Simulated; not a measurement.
# OH2, PBE: a self-consistent calculation at fixed positions

Program: an electronic-structure code (development build), plane waves with its own PAW datasets. The system is an isolated atom, molecule or cluster in a periodic box.

## Input

Lengths are in Å, energies in eV and positions fractional. Keys for the starting density, mixing and convergence are left out.

```yaml
crystal:
  lattice:
    - [12.903965, 0.0, 0.0]
    - [0.0, 11.880041, 0.0]
    - [0.0, 0.0, 11.992707]
  atoms:
    - { symbol: O, position: [0.496330803, 0.519739481, 0.475748693] }
    - { symbol: H, position: [0.55784794, 0.506684509, 0.507650438] }
    - { symbol: H, position: [0.44215206, 0.480260519, 0.524251307] }
kpoints:
  mp_grid: { grid: [1, 1, 1], shift: [0.0, 0.0, 0.0] }
magnetization:
  spin_polarized: false
scf:
  occupations: { method: fixed }
  lower_state_search: "off"
hamiltonian:
  pseudopotentials: { kind: paw }
  xc: pbe
basis:
  ecutwfc: 420
```

## Result

- Free energy: -598.9915 eV per cell, -199.6638 eV per atom (its zero depends on the PAW datasets)
- Valence electrons: 8
- k-points at the start of the run: 1
- Spin: not polarised

Electrons near each atom are the smooth valence density's integral over a sphere (radii in Å: O 0.95, H 0.66). The spheres may overlap, only waves up to 11 Å⁻¹ are summed, and the values aren't ionic charges.

| Atom | Electrons |
|---|---|
| O 1 | 5.98 |
| H 2 | 1.26 |
| H 3 | 0.92 |

Long-wave Fourier components of the smooth valence density, as its integral over the cell times exp(-iG·r), in electrons:

| h k l | d, Å | Re | Im |
|---|---|---|---|
| 1 0 0 | 12.904 | -7.76 | -0.15 |
| 0 0 1 | 11.993 | -7.71 | -0.85 |
| 0 1 0 | 11.880 | -7.73 | 0.74 |
| 1 0 1 | 8.785 | 7.48 | 0.98 |
| 1 0 -1 | 8.785 | 7.48 | -0.69 |
| 1 1 0 | 8.740 | 7.49 | -0.58 |
| 1 -1 0 | 8.740 | 7.50 | 0.88 |
| 0 1 1 | 8.440 | 7.56 | 0.10 |
| 0 1 -1 | 8.440 | 7.34 | -1.54 |
| 1 1 1 | 7.063 | -7.33 | -0.25 |
| 1 1 -1 | 7.063 | -7.11 | 1.38 |
| 1 -1 1 | 7.063 | -7.13 | -1.65 |
| 1 -1 -1 | 7.063 | -7.35 | -0.04 |
| 2 0 0 | 6.452 | 7.08 | 0.29 |

This state isn't known to be the ground state.
